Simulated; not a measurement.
# YbH2Bi8Ti4, PBE: a self-consistent calculation at fixed positions

Program: an electronic-structure code (development build), plane waves with its own PAW datasets. The cell is a stack of two films. It was generated, and needn't be a real material.

## Input

Lengths are in Å, energies in eV and positions fractional. Keys for the starting density, mixing and convergence are left out.

```yaml
crystal:
  lattice:
    - [4.977941, -0.01179, 0.040956]
    - [-2.425865, 4.234733, 0.031736]
    - [0.146974, 0.216053, 18.017965]
  atoms:
    - { symbol: Yb, position: [0.283407, 0.69421, 0.00914] }
    - { symbol: H, position: [0.612098, 0.369423, 0.041024] }
    - { symbol: H, position: [0.293244, 0.72576, 0.092266] }
    - { symbol: Bi, position: [0.142972, 0.306345, 0.341617] }
    - { symbol: Bi, position: [0.163053, 0.318599, 0.609807] }
    - { symbol: Bi, position: [0.640792, 0.300203, 0.183917] }
    - { symbol: Bi, position: [0.66878, 0.817282, 0.764318] }
    - { symbol: Bi, position: [0.819186, 0.638867, 0.475884] }
    - { symbol: Bi, position: [0.479976, 0.96781, 0.476033] }
    - { symbol: Bi, position: [0.980448, 0.474659, 0.901524] }
    - { symbol: Bi, position: [0.323622, 0.159435, 0.899053] }
    - { symbol: Ti, position: [0.123793, 0.808146, 0.265746] }
    - { symbol: Ti, position: [0.149981, 0.797858, 0.693334] }
    - { symbol: Ti, position: [0.660028, 0.814239, 0.268216] }
    - { symbol: Ti, position: [0.655201, 0.313431, 0.684616] }
kpoints:
  mp_grid: { grid: [4, 4, 1], shift: [0.5, 0.5, 0.0] }
magnetization:
  spin_polarized: false
scf:
  occupations: { method: fermi_dirac }
  lower_state_search: "off"
hamiltonian:
  pseudopotentials: { kind: paw }
  xc: pbe
basis:
  ecutwfc: 420
```

## Result

- Free energy: -122986.3633 eV per cell, -8199.0909 eV per atom (its zero depends on the PAW datasets)
- Energy extrapolated to zero smearing: -122986.1355 eV per cell
- Valence electrons: 194
- k-points at the start of the run: 8
- Spin: not polarised

Electrons near each atom are the smooth valence density's integral over a sphere (radii in Å: Yb 1.40, H 0.66, Bi 1.40, Ti 1.40). The spheres may overlap, only waves up to 11 Å⁻¹ are summed, and the values aren't ionic charges.

| Atom | Electrons |
|---|---|
| Yb 1 | 22.64 |
| H 2 | 0.54 |
| H 3 | 0.83 |
| Bi 4 | 13.03 |
| Bi 5 | 12.99 |
| Bi 6 | 12.92 |
| Bi 7 | 13.02 |
| Bi 8 | 12.92 |
| Bi 9 | 12.93 |
| Bi 10 | 13.20 |
| Bi 11 | 13.04 |
| Ti 12 | 11.07 |
| Ti 13 | 11.06 |
| Ti 14 | 11.07 |
| Ti 15 | 11.06 |

Long-wave Fourier components of the smooth valence density, as its integral over the cell times exp(-iG·r), in electrons:

| h k l | d, Å | Re | Im |
|---|---|---|---|
| 0 0 1 | 18.012 | -3.23 | 7.27 |
| 0 0 2 | 9.006 | -5.29 | 10.9 |
| 0 0 3 | 6.004 | 20.0 | 19.8 |
| 0 0 4 | 4.503 | 28.8 | 25.2 |
| 1 0 0 | 4.312 | -3.05 | -17.8 |
| 1 -1 0 | 4.266 | -25.3 | -6.02 |
| 0 1 0 | 4.228 | -9.67 | 15.2 |
| 1 0 1 | 4.219 | -1.94 | -16.6 |
| 1 0 -1 | 4.169 | -8.04 | -21.3 |
| 1 -1 1 | 4.153 | -18.1 | 1.27 |
| 1 -1 -1 | 4.150 | -23.5 | 3.52 |
| 0 1 1 | 4.139 | -6.06 | 5.28 |
| 0 1 -1 | 4.094 | -14.8 | 10.3 |
| 1 0 2 | 3.930 | 3.05 | -16.8 |

This state isn't known to be the ground state.
